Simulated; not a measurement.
# Nd2Ge4Rh4, r2SCAN +U: a self-consistent calculation at fixed positions

Program: an electronic-structure code (development build), plane waves with its own PAW datasets. The cell is a slab in vacuum. It was generated, and needn't be a real material.

## Input

Lengths are in Å, energies in eV and positions fractional. Keys for the starting density, mixing and convergence are left out.

```yaml
crystal:
  lattice:
    - [5.592035, 0.0, 0.0]
    - [1.623202, -3.898805, 0.0]
    - [0.0, 0.0, 16.478378]
  atoms:
    - { symbol: Nd, position: [0.139491, 0.907906, 0.06656] }
    - { symbol: Nd, position: [0.391101, 0.800548, 0.312241] }
    - { symbol: Ge, position: [0.37573, 0.291634, 0.174916] }
    - { symbol: Ge, position: [0.800185, 0.045632, 0.39596] }
    - { symbol: Ge, position: [0.052274, 0.404196, 0.219474] }
    - { symbol: Ge, position: [0.369589, 0.260011, 0.421084] }
    - { symbol: Rh, position: [0.439868, 0.251997, 0.014308] }
    - { symbol: Rh, position: [0.790144, 0.020945, 0.25104] }
    - { symbol: Rh, position: [0.672686, 0.661434, 0.125748] }
    - { symbol: Rh, position: [0.975727, 0.438284, 0.347523] }
kpoints:
  mp_grid: { grid: [4, 5, 1], shift: [0.5, 0.5, 0.0] }
magnetization:
  spin_polarized: false
scf:
  occupations: { method: fermi_dirac }
hamiltonian:
  pseudopotentials: { kind: paw }
  xc: r2scan
  hubbard:
    projectors: all-electron-ortho-atomic
    sites:
      - { species: Nd, l: f, u_eff: 7.33 }
      - { species: Rh, l: d, u_eff: 2.38 }
basis:
  ecutwfc: 500
```

## Result

- Free energy: -57544.0246 eV per cell, -5754.4025 eV per atom (its zero depends on the PAW datasets)
- Energy extrapolated to zero smearing: -57543.8978 eV per cell
- Valence electrons: 152
- k-points at the start of the run: 10
- Spin: not polarised

Electrons near each atom are the smooth valence density's integral over a sphere (radii in Å: Nd 1.40, Ge 1.40, Rh 1.40). The spheres may overlap, only waves up to 11 Å⁻¹ are summed, and the values aren't ionic charges.

| Atom | Electrons |
|---|---|
| Nd 1 | 11.67 |
| Nd 2 | 11.81 |
| Ge 3 | 13.98 |
| Ge 4 | 13.37 |
| Ge 5 | 14.46 |
| Ge 6 | 13.21 |
| Rh 7 | 16.24 |
| Rh 8 | 16.56 |
| Rh 9 | 16.25 |
| Rh 10 | 16.87 |

Eigenvalues of the Hubbard occupation matrices (for one spin):

- Nd 1 4f: 0.00 0.00 0.01 0.01 0.01 0.80 0.99
- Nd 2 4f: 0.00 0.01 0.01 0.01 0.01 0.82 0.96
- Rh 7 4d: 0.81 0.84 0.88 0.91 0.93
- Rh 8 4d: 0.75 0.84 0.87 0.88 0.89
- Rh 9 4d: 0.74 0.85 0.87 0.88 0.94
- Rh 10 4d: 0.80 0.83 0.85 0.87 0.89

Long-wave Fourier components of the smooth valence density, as its integral over the cell times exp(-iG·r), in electrons:

| h k l | d, Å | Re | Im |
|---|---|---|---|
| 0 0 1 | 16.478 | 11.7 | -103 |
| 0 0 2 | 8.239 | -15.6 | 3.97 |
| 0 0 3 | 5.493 | 16.3 | -21.0 |
| 1 0 0 | 5.162 | -5.52 | -0.75 |
| 1 0 1 | 4.926 | -8.27 | -14.6 |
| 1 0 -1 | 4.926 | -20.9 | -1.94 |
| 1 0 2 | 4.375 | -23.5 | -1.96 |
| 1 0 -2 | 4.375 | -16.2 | -24.1 |
| 0 0 4 | 4.120 | -8.30 | 2.92 |
| 1 1 0 | 3.919 | -23.6 | 19.2 |
| 0 1 0 | 3.899 | 1.65 | -26.5 |
| 1 1 1 | 3.812 | 6.74 | 16.3 |
| 1 1 -1 | 3.812 | -5.62 | -19.8 |
| 0 1 1 | 3.794 | -15.8 | 6.61 |

This state isn't known to be the ground state.
